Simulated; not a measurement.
# V2Rb4F8Ag2, r2SCAN: a self-consistent calculation at fixed positions

Program: an electronic-structure code (development build), plane waves with its own PAW datasets. The cell is a known structure type with other elements put in, at an estimated volume. It was generated, and needn't be a real material.

## Input

Lengths are in Å, energies in eV and positions fractional. Keys for the starting density, mixing and convergence are left out.

```yaml
crystal:
  lattice:
    - [-5.370387, 0.0, 0.0]
    - [2.685194, 0.0, 10.696483]
    - [2.685194, 6.163488, 0.0]
  atoms:
    - { symbol: V, position: [0.625, 0.25, 0.25] }
    - { symbol: V, position: [0.375, 0.75, 0.75] }
    - { symbol: Rb, position: [0.1951, 0.3902, 0.75] }
    - { symbol: Rb, position: [0.5549, 0.1098, 0.75] }
    - { symbol: Rb, position: [0.8049, 0.6098, 0.25] }
    - { symbol: Rb, position: [0.4451, 0.8902, 0.25] }
    - { symbol: F, position: [0.8708, 0.1396, 0.445] }
    - { symbol: F, position: [0.2688, 0.1396, 0.055] }
    - { symbol: F, position: [0.7862, 0.3604, 0.055] }
    - { symbol: F, position: [0.5742, 0.3604, 0.445] }
    - { symbol: F, position: [0.1292, 0.8604, 0.555] }
    - { symbol: F, position: [0.7312, 0.8604, 0.945] }
    - { symbol: F, position: [0.2138, 0.6396, 0.945] }
    - { symbol: F, position: [0.4258, 0.6396, 0.555] }
    - { symbol: Ag, position: [0.125, 0.25, 0.25] }
    - { symbol: Ag, position: [0.875, 0.75, 0.75] }
kpoints:
  mp_grid: { grid: [4, 2, 3], shift: [0.5, 0.0, 0.5] }
magnetization:
  spin_polarized: false
scf:
  occupations: { method: methfessel_paxton, width: 0.1699 }
  lower_state_search: "off"
hamiltonian:
  pseudopotentials: { kind: paw }
  xc: r2scan
basis:
  ecutwfc: 500
```

## Result

- Free energy: -40636.6670 eV per cell, -2539.7917 eV per atom (its zero depends on the PAW datasets)
- Energy extrapolated to zero smearing: -40636.6458 eV per cell
- Valence electrons: 156
- k-points at the start of the run: 12
- Spin: not polarised

Electrons near each atom are the smooth valence density's integral over a sphere (radii in Å: V 1.40, Rb 1.40, F 0.96, Ag 1.40). The spheres may overlap, only waves up to 11 Å⁻¹ are summed, and the values aren't ionic charges.

| Atom | Electrons |
|---|---|
| V 1 | 12.38 |
| V 2 | 12.38 |
| Rb 3 | 7.44 |
| Rb 4 | 7.44 |
| Rb 5 | 7.44 |
| Rb 6 | 7.44 |
| F 7 | 6.71 |
| F 8 | 6.71 |
| F 9 | 6.71 |
| F 10 | 6.71 |
| F 11 | 6.71 |
| F 12 | 6.71 |
| F 13 | 6.71 |
| F 14 | 6.71 |
| Ag 15 | 18.11 |
| Ag 16 | 18.11 |

Long-wave Fourier components of the smooth valence density, as its integral over the cell times exp(-iG·r), in electrons:

| h k l | d, Å | Re | Im |
|---|---|---|---|
| 0 2 0 | 5.348 | -59.3 | 0.00 |
| 0 1 -1 | 5.340 | 51.6 | 0.00 |
| 0 1 1 | 5.340 | -51.6 | 0.00 |
| 1 0 0 | 4.798 | -0.92 | 0.00 |
| 1 0 -1 | 4.798 | -0.92 | 0.00 |
| 1 -1 0 | 4.798 | -0.92 | 0.00 |
| 1 -1 -1 | 4.798 | 0.92 | 0.00 |
| 1 1 0 | 4.052 | -1.75 | 0.00 |
| 1 1 -1 | 4.052 | 1.75 | 0.00 |
| 1 -2 0 | 4.052 | -1.75 | 0.00 |
| 1 -2 -1 | 4.052 | -1.75 | 0.00 |
| 1 2 0 | 3.229 | -15.0 | 0.00 |
| 1 2 -1 | 3.229 | -15.0 | 0.00 |
| 1 -3 -1 | 3.229 | 15.0 | 0.00 |

This state isn't known to be the ground state.
